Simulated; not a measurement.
# RhLiO2, r2SCAN with spin-orbit coupling: a self-consistent calculation at fixed positions

Program: an electronic-structure code (development build), plane waves with its own PAW datasets. The cell is strained, with displaced atoms. It was generated, and needn't be a real material.

## Input

Lengths are in Å, energies in eV and positions fractional. Keys for the starting density, mixing and convergence are left out.

```yaml
crystal:
  lattice:
    - [3.037244, 0.01151, -0.003828]
    - [-1.508654, 2.604644, 0.003307]
    - [-1.521341, 0.866916, 4.773728]
  atoms:
    - { symbol: Rh, position: [0.990583, 0.004852, 0.992646], spin: 1, spin_axis: [-0.2992, 0.17049, 0.93884] }
    - { symbol: Li, position: [0.507536, 0.499298, 0.503824] }
    - { symbol: O, position: [0.271993, 0.736047, 0.756657] }
    - { symbol: O, position: [0.75363, 0.254318, 0.240019] }
kpoints:
  mp_grid: { grid: [7, 7, 4], shift: [0.0, 0.5, 0.5] }
magnetization:
  noncollinear: true
  spin_orbit: true
scf:
  occupations: { method: fermi_dirac }
hamiltonian:
  pseudopotentials: { kind: paw_fr }
  xc: r2scan
basis:
  ecutwfc: 500
```

## Result

- Free energy: -7751.0251 eV per cell, -1937.7563 eV per atom (its zero depends on the PAW datasets)
- Energy extrapolated to zero smearing: -7751.0251 eV per cell
- Valence electrons: 32
- k-points at the start of the run: 196
- Spin: spinor wavefunctions, with every site's spin moment under 0.01 μB

Electrons near each atom are the smooth valence density's integral over a sphere (radii in Å: Rh 1.40, Li 1.40, O 0.95). The spheres may overlap, only waves up to 11 Å⁻¹ are summed, and the values aren't ionic charges.

| Atom | Electrons |
|---|---|
| Rh 1 | 16.51 |
| Li 2 | 3.21 |
| O 3 | 5.71 |
| O 4 | 5.68 |

Long-wave Fourier components of the smooth valence density, as the integral over the cell of the density times exp(-iG·r), in electrons:

| h k l | d, Å | Re | Im |
|---|---|---|---|
| 0 0 1 | 4.771 | 12.0 | 0.69 |
| 1 0 0 | 2.590 | 7.12 | 0.66 |
| 1 -1 -1 | 2.575 | 8.03 | 0.37 |
| 0 1 0 | 2.567 | 7.06 | -0.30 |
| 1 0 -1 | 2.473 | 2.87 | 0.79 |
| 1 -1 0 | 2.455 | 2.86 | 1.56 |
| 0 1 1 | 2.453 | 2.82 | -0.21 |
| 0 0 2 | 2.386 | 2.76 | 0.56 |
| 1 0 1 | 2.120 | 15.2 | 0.21 |
| 1 -1 -2 | 2.115 | 15.2 | -0.87 |
| 0 1 -1 | 2.108 | 15.1 | -0.39 |
| 1 0 -2 | 1.940 | 4.75 | -0.19 |
| 0 1 2 | 1.930 | 4.68 | 0.45 |
| 1 -1 1 | 1.929 | 3.93 | 1.06 |

This state isn't known to be the ground state.
